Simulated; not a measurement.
# Rb2TeBr6, a composed functional: a self-consistent calculation at fixed positions

Program: an electronic-structure code (development build), plane waves with its own PAW datasets. The cell is a known structure type with other elements put in, at an estimated volume. It was generated, and needn't be a real material.

## Input

Lengths are in Å, energies in eV and positions fractional. Keys for the starting density, mixing and convergence are left out.

```yaml
crystal:
  lattice:
    - [0.0, 5.502556, 5.502556]
    - [5.502556, 0.0, 5.502556]
    - [5.502556, 5.502556, 0.0]
  atoms:
    - { symbol: Rb, position: [0.25, 0.25, 0.25] }
    - { symbol: Rb, position: [0.75, 0.75, 0.75] }
    - { symbol: Te, position: [0.0, 0.0, 0.0] }
    - { symbol: Br, position: [0.76, 0.24, 0.24] }
    - { symbol: Br, position: [0.24, 0.76, 0.24] }
    - { symbol: Br, position: [0.24, 0.76, 0.76] }
    - { symbol: Br, position: [0.76, 0.24, 0.76] }
    - { symbol: Br, position: [0.24, 0.24, 0.76] }
    - { symbol: Br, position: [0.76, 0.76, 0.24] }
kpoints:
  mp_grid: { grid: [2, 2, 2], shift: [0, 0, 0] }
magnetization:
  spin_polarized: false
scf:
  occupations: { method: fermi_dirac }
hamiltonian:
  pseudopotentials: { kind: paw }
  xc:
    exchange: hjs_pbesol
    correlation: pbesol
    exx: { coeff: 0.19, omega: 0.296 }
basis:
  ecutwfc: 420
```

## Result

The hybrid ran on the mesh above. Its free energy and density were then corrected to a 3×3×3 mesh, by adding the change that a PBEsol run showed between the two meshes.

- Free energy: -29876.1244 eV per cell, -3319.5694 eV per atom (its zero depends on the PAW datasets)
- Valence electrons: 76
- k-points at the start of the run: 3
- Spin: not polarised

Electrons near each atom are the smooth valence density's integral over a sphere (radii in Å: Rb 1.40, Te 1.40, Br 1.40). The spheres may overlap, only waves up to 11 Å⁻¹ are summed, and the values aren't ionic charges.

| Atom | Electrons |
|---|---|
| Rb 1 | 7.42 |
| Rb 2 | 7.42 |
| Te 3 | 13.91 |
| Br 4 | 6.08 |
| Br 5 | 6.08 |
| Br 6 | 6.08 |
| Br 7 | 6.08 |
| Br 8 | 6.08 |
| Br 9 | 6.08 |

Long-wave Fourier components of the smooth valence density, as its integral over the cell times exp(-iG·r), in electrons:

| h k l | d, Å | Re | Im |
|---|---|---|---|
| 0 0 1 | 6.354 | 15.9 | 0.00 |
| 0 1 0 | 6.354 | 15.9 | 0.00 |
| 1 0 0 | 6.354 | 15.9 | 0.00 |
| 1 1 1 | 6.354 | 15.9 | 0.00 |
| 0 1 1 | 5.503 | 10.4 | 0.00 |
| 1 0 1 | 5.503 | 10.4 | 0.00 |
| 1 1 0 | 5.503 | 10.4 | 0.00 |
| 1 2 1 | 3.891 | 13.6 | 0.00 |
| 2 1 1 | 3.891 | 13.6 | 0.00 |
| 0 1 -1 | 3.891 | 13.6 | 0.00 |
| 1 0 -1 | 3.891 | 13.6 | 0.00 |
| 1 1 2 | 3.891 | 13.6 | 0.00 |
| 1 -1 0 | 3.891 | 13.6 | 0.00 |
| 1 1 -1 | 3.318 | 9.51 | 0.00 |

This state isn't known to be the ground state.
